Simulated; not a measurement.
# Ga4Y2, PBE: a self-consistent calculation at fixed positions

Program: an electronic-structure code (development build), plane waves with its own PAW datasets. The cell is a known structure type with other elements put in, at an estimated volume. It was generated, and needn't be a real material.

## Input

Lengths are in Å, energies in eV and positions fractional. Keys for the starting density, mixing and convergence are left out.

```yaml
crystal:
  lattice:
    - [-2.190144, 3.498941, 4.186667]
    - [4.380288, 0.0, 0.0]
    - [2.190144, 3.498941, -4.186667]
  atoms:
    - { symbol: Ga, position: [0.202, 0.159, 0.884] }
    - { symbol: Ga, position: [0.616, 0.159, 0.298] }
    - { symbol: Ga, position: [0.798, 0.841, 0.116] }
    - { symbol: Ga, position: [0.384, 0.841, 0.702] }
    - { symbol: "Y", position: [0.807, 0.557, 0.693] }
    - { symbol: "Y", position: [0.193, 0.443, 0.307] }
kpoints:
  mp_grid: { grid: [4, 5, 4], shift: [0.0, 0.5, 0.0] }
magnetization:
  spin_polarized: false
scf:
  occupations: { method: cold, width: 0.0248 }
  lower_state_search: "off"
hamiltonian:
  pseudopotentials: { kind: paw }
  xc: pbe
basis:
  ecutwfc: 420
```

## Result

- Free energy: -22833.1758 eV per cell, -3805.5293 eV per atom (its zero depends on the PAW datasets)
- Energy extrapolated to zero smearing: -22833.1755 eV per cell
- Valence electrons: 74
- k-points at the start of the run: 27
- Spin: not polarised

Electrons near each atom are the smooth valence density's integral over a sphere (radii in Å: Ga 1.40, Y 1.40). The spheres may overlap, only waves up to 11 Å⁻¹ are summed, and the values aren't ionic charges.

| Atom | Electrons |
|---|---|
| Ga 1 | 12.03 |
| Ga 2 | 12.03 |
| Ga 3 | 12.03 |
| Ga 4 | 12.03 |
| Y 5 | 8.94 |
| Y 6 | 8.94 |

Long-wave Fourier components of the smooth valence density, as the integral over the cell of the density times exp(-iG·r), in electrons:

| h k l | d, Å | Re | Im |
|---|---|---|---|
| 0 0 1 | 5.370 | 4.32 | 0.00 |
| 1 0 0 | 5.370 | -4.32 | 0.00 |
| 1 0 -1 | 4.187 | -6.76 | 0.00 |
| 0 1 0 | 3.881 | 9.67 | 0.00 |
| 1 -1 -1 | 3.881 | 9.68 | 0.00 |
| 1 0 1 | 3.499 | 21.4 | 0.00 |
| 0 1 -1 | 2.778 | 14.7 | 0.00 |
| 1 1 0 | 2.778 | -14.7 | 0.00 |
| 1 -1 -2 | 2.778 | 14.7 | 0.00 |
| 2 -1 -1 | 2.778 | -14.7 | 0.00 |
| 0 0 2 | 2.685 | -18.9 | 0.00 |
| 2 0 0 | 2.685 | -18.9 | 0.00 |
| 0 1 2 | 2.599 | 23.5 | 0.00 |
| 1 1 1 | 2.599 | 23.5 | 0.00 |

This state isn't known to be the ground state.
